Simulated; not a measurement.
# Fe2Sb2S2, PBE +U with spin-orbit coupling: a self-consistent calculation at fixed positions

Program: an electronic-structure code (development build), plane waves with its own PAW datasets. The cell is a known structure type with other elements put in, at an estimated volume. It was generated, and needn't be a real material.

## Input

Lengths are in Å, energies in eV and positions fractional. Keys for the starting density, mixing and convergence are left out.

```yaml
crystal:
  lattice:
    - [0.0, 2.97642916, 2.97642916]
    - [2.97642916, 0.0, 2.97642916]
    - [5.95285832, 5.95285832, 0.0]
  atoms:
    - { symbol: Fe, position: [0.5, 0.5, 0.25], spin: 4, spin_axis: [0.70711, 0.70711, 0.0] }
    - { symbol: Fe, position: [0.5, 0.5, 0.75], spin: 4, spin_axis: [0.70711, 0.70711, 0.0] }
    - { symbol: Sb, position: [0.0, 0.0, 0.0] }
    - { symbol: Sb, position: [0.0, 0.0, 0.5] }
    - { symbol: S, position: [0.25, 0.25, 0.125] }
    - { symbol: S, position: [0.25, 0.25, 0.625] }
kpoints:
  mp_grid: { grid: [5, 5, 3], shift: [0.0, 0.0, 0.5] }
magnetization:
  noncollinear: true
  spin_orbit: true
scf:
  occupations: { method: fermi_dirac, width: 0.041 }
hamiltonian:
  pseudopotentials: { kind: paw_fr }
  xc: pbe
  hubbard:
    projectors: all-electron-ortho-atomic
    sites: [{ species: Fe, l: d, u_eff: 5.03 }]
basis:
  ecutwfc: 420
```

## Result

- Free energy: -23729.7424 eV per cell, -3954.9571 eV per atom (its zero depends on the PAW datasets)
- Energy extrapolated to zero smearing: -23729.7340 eV per cell
- Valence electrons: 74
- k-points at the start of the run: 75 (the crystal's symmetry wasn't imposed)
- Spin: spinor wavefunctions
- Total spin moment of the cell: about (1.1, 1.1, 5.3) μB

Electrons near each atom are the smooth valence density's integral over a sphere (radii in Å: Fe 1.40, Sb 1.40, S 1.32). The spheres may overlap, only waves up to 11 Å⁻¹ are summed, and the values aren't ionic charges. The spin moments are the program's own, under a smooth weight round each atom that overlaps its neighbours', so an atom can show some of a neighbour's spin and they needn't add up to the total.

| Atom | Electrons | Spin moment (x, y, z), μB |
|---|---|---|
| Fe 1 | 15.43 | 0.52, 0.51, 2.54 |
| Fe 2 | 15.43 | 0.51, 0.52, 2.54 |
| Sb 3 | 13.25 | 0.00, 0.00, -0.02 |
| Sb 4 | 13.25 | 0.00, 0.00, -0.02 |
| S 5 | 5.61 | -0.01, -0.01, -0.03 |
| S 6 | 5.61 | -0.01, -0.01, -0.03 |

Eigenvalues of the Hubbard occupation matrices (spin and orbital together):

- Fe 1 3d: 0.06 0.06 0.06 0.88 0.88 0.95 0.96 0.98 0.98 0.98
- Fe 2 3d: 0.06 0.06 0.06 0.88 0.88 0.95 0.96 0.98 0.98 0.98

Long-wave Fourier components of the smooth valence density, as the integral over the cell of the density times exp(-iG·r), in electrons:

| h k l | d, Å | Re | Im |
|---|---|---|---|
| 0 0 2 | 3.437 | -4.90 | -6.33 |
| 0 1 0 | 3.437 | -4.91 | -6.32 |
| 1 0 0 | 3.437 | -4.91 | -6.32 |
| 1 1 2 | 3.437 | -4.90 | 6.33 |
| 0 1 2 | 2.976 | 35.2 | 0.00 |
| 1 0 2 | 2.976 | 35.2 | 0.00 |
| 1 1 0 | 2.976 | 35.2 | 0.00 |
| 0 1 -2 | 2.105 | 32.3 | 0.00 |
| 1 0 -2 | 2.105 | 32.3 | 0.00 |
| 1 1 4 | 2.105 | 32.3 | 0.00 |
| 1 2 2 | 2.105 | 32.3 | 0.00 |
| 1 -1 0 | 2.105 | 32.3 | 0.00 |
| 2 1 2 | 2.105 | 32.3 | 0.00 |
| 0 1 4 | 1.795 | -4.97 | 0.79 |

This state isn't known to be the ground state.
